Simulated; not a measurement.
# Ir8, r2SCAN: a self-consistent calculation at fixed positions

Program: an electronic-structure code (development build), plane waves with its own PAW datasets. The cell is strained, with displaced atoms. It was generated, and needn't be a real material.

## Input

Lengths are in Å, energies in eV and positions fractional. Keys for the starting density, mixing and convergence are left out.

```yaml
crystal:
  lattice:
    - [-0.015752, 3.833027, 3.840451]
    - [3.820564, -0.024889, 3.849588]
    - [3.828341, 0.001162, -3.857365]
  atoms:
    - { symbol: Ir, position: [0.020654, 0.00312, 0.051309] }
    - { symbol: Ir, position: [0.968314, 0.51355, 0.957441] }
    - { symbol: Ir, position: [0.494371, 0.995653, 0.029513] }
    - { symbol: Ir, position: [0.021762, 0.977779, 0.507511] }
    - { symbol: Ir, position: [0.438914, 0.568996, 0.974878] }
    - { symbol: Ir, position: [0.020505, 0.51061, 0.514279] }
    - { symbol: Ir, position: [0.518183, 0.012866, 0.518646] }
    - { symbol: Ir, position: [0.49964, 0.498236, 0.502827] }
kpoints:
  mp_grid: { grid: [5, 4, 4], shift: [0.0, 0.5, 0.0] }
magnetization:
  spin_polarized: false
scf:
  occupations: { method: fermi_dirac }
  lower_state_search: "off"
hamiltonian:
  pseudopotentials: { kind: paw }
  xc: r2scan
basis:
  ecutwfc: 500
```

## Result

- Free energy: -95587.8154 eV per cell, -11948.4769 eV per atom (its zero depends on the PAW datasets)
- Energy extrapolated to zero smearing: -95587.6874 eV per cell
- Valence electrons: 136
- k-points at the start of the run: 40
- Spin: not polarised

Electrons near each atom are the smooth valence density's integral over a sphere (radii in Å: Ir 1.40). The spheres may overlap, only waves up to 11 Å⁻¹ are summed, and the values aren't ionic charges.

| Atom | Electrons |
|---|---|
| Ir 1 | 16.33 |
| Ir 2 | 16.28 |
| Ir 3 | 16.30 |
| Ir 4 | 16.43 |
| Ir 5 | 16.42 |
| Ir 6 | 16.32 |
| Ir 7 | 16.29 |
| Ir 8 | 16.31 |

Long-wave Fourier components of the smooth valence density, as its integral over the cell times exp(-iG·r), in electrons:

| h k l | d, Å | Re | Im |
|---|---|---|---|
| 0 1 0 | 4.452 | 1.11 | 8.24 |
| 0 0 1 | 4.439 | -1.38 | 2.51 |
| 1 0 -1 | 4.438 | 0.47 | -2.21 |
| 1 1 0 | 4.413 | 0.42 | 0.39 |
| 1 1 -1 | 3.853 | -0.01 | -4.75 |
| 1 0 0 | 3.846 | 0.42 | -6.00 |
| 0 1 1 | 3.824 | -0.04 | -5.56 |
| 0 1 -1 | 2.731 | 1.64 | 11.2 |
| 1 -1 -1 | 2.720 | -1.72 | 8.48 |
| 1 0 -2 | 2.717 | -0.86 | -4.03 |
| 2 1 -1 | 2.713 | -0.26 | 1.62 |
| 1 2 0 | 2.712 | 0.86 | 3.28 |
| 1 1 1 | 2.704 | -1.11 | -10.1 |
| 1 -1 0 | 2.326 | -2.35 | 1.05 |

This state isn't known to be the ground state.
